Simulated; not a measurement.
# Hg2SrSn2, PBE: a self-consistent calculation at fixed positions

Program: an electronic-structure code (development build), plane waves with its own PAW datasets. The cell is a known structure type with other elements put in, then strained and with its atoms displaced. It was generated, and needn't be a real material.

## Input

Lengths are in Å, energies in eV and positions fractional. Keys for the starting density, mixing and convergence are left out.

```yaml
crystal:
  lattice:
    - [0.044442, 4.789572, -0.04031]
    - [4.894628, 0.044442, -0.027202]
    - [2.501095, 2.463774, -5.7121]
  atoms:
    - { symbol: Hg, position: [0.707705, 0.28265, 0.473676] }
    - { symbol: Hg, position: [0.28152, 0.717547, 0.429821] }
    - { symbol: Sr, position: [0.971089, 0.009059, 0.005761] }
    - { symbol: Sn, position: [0.360865, 0.381526, 0.247106] }
    - { symbol: Sn, position: [0.691274, 0.669436, 0.68506] }
kpoints:
  mp_grid: { grid: [4, 4, 3], shift: [0.0, 0.0, 0.5] }
magnetization:
  spin_polarized: false
scf:
  occupations: { method: cold, width: 0.1427 }
  lower_state_search: "off"
hamiltonian:
  pseudopotentials: { kind: paw }
  xc: pbe
basis:
  ecutwfc: 420
```

## Result

- Free energy: -43218.9026 eV per cell, -8643.7805 eV per atom (its zero depends on the PAW datasets)
- Energy extrapolated to zero smearing: -43218.9019 eV per cell
- Valence electrons: 78
- k-points at the start of the run: 26
- Spin: not polarised

Electrons near each atom are the smooth valence density's integral over a sphere (radii in Å: Hg 1.40, Sr 1.40, Sn 1.40). The spheres may overlap, only waves up to 11 Å⁻¹ are summed, and the values aren't ionic charges.

| Atom | Electrons |
|---|---|
| Hg 1 | 18.83 |
| Hg 2 | 18.95 |
| Sr 3 | 7.98 |
| Sn 4 | 12.57 |
| Sn 5 | 12.34 |

Long-wave Fourier components of the smooth valence density, as its integral over the cell times exp(-iG·r), in electrons:

| h k l | d, Å | Re | Im |
|---|---|---|---|
| 0 0 1 | 5.678 | -29.6 | -11.5 |
| 0 1 1 | 4.512 | 2.89 | 1.81 |
| 0 1 0 | 4.476 | -12.9 | 1.74 |
| 1 0 1 | 4.439 | -6.58 | 1.15 |
| 1 0 0 | 4.386 | -11.5 | 2.69 |
| 1 1 1 | 3.454 | -2.95 | -10.6 |
| 1 -1 0 | 3.392 | -2.02 | 0.32 |
| 0 1 2 | 3.010 | 8.77 | -3.49 |
| 1 0 2 | 2.994 | 17.9 | 4.52 |
| 0 1 -1 | 2.978 | 19.5 | -5.80 |
| 1 1 2 | 2.977 | 23.5 | 14.6 |
| 1 0 -1 | 2.946 | 27.0 | -6.96 |
| 1 1 0 | 2.926 | 23.3 | 3.23 |
| 1 -1 1 | 2.917 | 25.4 | 8.41 |

This state isn't known to be the ground state.
